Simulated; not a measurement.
# CaAu2Zn2, PBEsol: a self-consistent calculation at fixed positions

Program: an electronic-structure code (development build), plane waves with its own PAW datasets. The cell is a known structure type with other elements put in, then strained and with its atoms displaced. It was generated, and needn't be a real material.

## Input

Lengths are in Å, energies in eV and positions fractional. Keys for the starting density, mixing and convergence are left out.

```yaml
crystal:
  lattice:
    - [-0.007639, 4.320039, 0.037877]
    - [4.476174, -0.007639, -0.017362]
    - [2.254402, 2.112273, -5.012341]
  atoms:
    - { symbol: Ca, position: [0.027274, 0.056654, 0.978018] }
    - { symbol: Au, position: [0.777418, 0.255092, 0.449484] }
    - { symbol: Au, position: [0.260401, 0.789782, 0.516863] }
    - { symbol: Zn, position: [0.399146, 0.298185, 0.294116] }
    - { symbol: Zn, position: [0.645949, 0.631064, 0.649166] }
kpoints:
  mp_grid: { grid: [5, 5, 4], shift: [0.5, 0.0, 0.0] }
magnetization:
  spin_polarized: false
scf:
  occupations: { method: gaussian, width: 0.0885 }
  lower_state_search: "off"
hamiltonian:
  pseudopotentials: { kind: paw }
  xc: pbesol
basis:
  ecutwfc: 420
```

## Result

- Free energy: -34368.0228 eV per cell, -6873.6046 eV per atom (its zero depends on the PAW datasets)
- Energy extrapolated to zero smearing: -34368.0187 eV per cell
- Valence electrons: 72
- k-points at the start of the run: 51
- Spin: not polarised

Electrons near each atom are the smooth valence density's integral over a sphere (radii in Å: Ca 1.40, Au 1.40, Zn 1.40). The spheres may overlap, only waves up to 11 Å⁻¹ are summed, and the values aren't ionic charges.

| Atom | Electrons |
|---|---|
| Ca 1 | 8.38 |
| Au 2 | 18.28 |
| Au 3 | 18.43 |
| Zn 4 | 12.46 |
| Zn 5 | 12.17 |

Long-wave Fourier components of the smooth valence density, as its integral over the cell times exp(-iG·r), in electrons:

| h k l | d, Å | Re | Im |
|---|---|---|---|
| 0 0 1 | 5.022 | -32.1 | -3.81 |
| 0 1 1 | 4.100 | -12.4 | -5.43 |
| 0 1 0 | 4.077 | 0.04 | -5.03 |
| 1 0 0 | 3.994 | -5.36 | 0.59 |
| 1 0 1 | 3.943 | 5.28 | -0.51 |
| 1 -1 0 | 3.114 | -2.73 | -5.41 |
| 1 1 1 | 3.103 | -1.43 | 5.73 |
| 0 1 2 | 2.691 | 28.7 | 8.92 |
| 0 1 -1 | 2.671 | 22.1 | -2.20 |
| 1 0 -1 | 2.669 | 13.5 | -4.96 |
| 1 -1 -1 | 2.668 | 21.9 | 0.12 |
| 1 1 0 | 2.648 | 20.3 | -8.16 |
| 1 1 2 | 2.631 | 14.3 | -6.18 |
| 1 -1 1 | 2.625 | 14.8 | 6.12 |

This state isn't known to be the ground state.
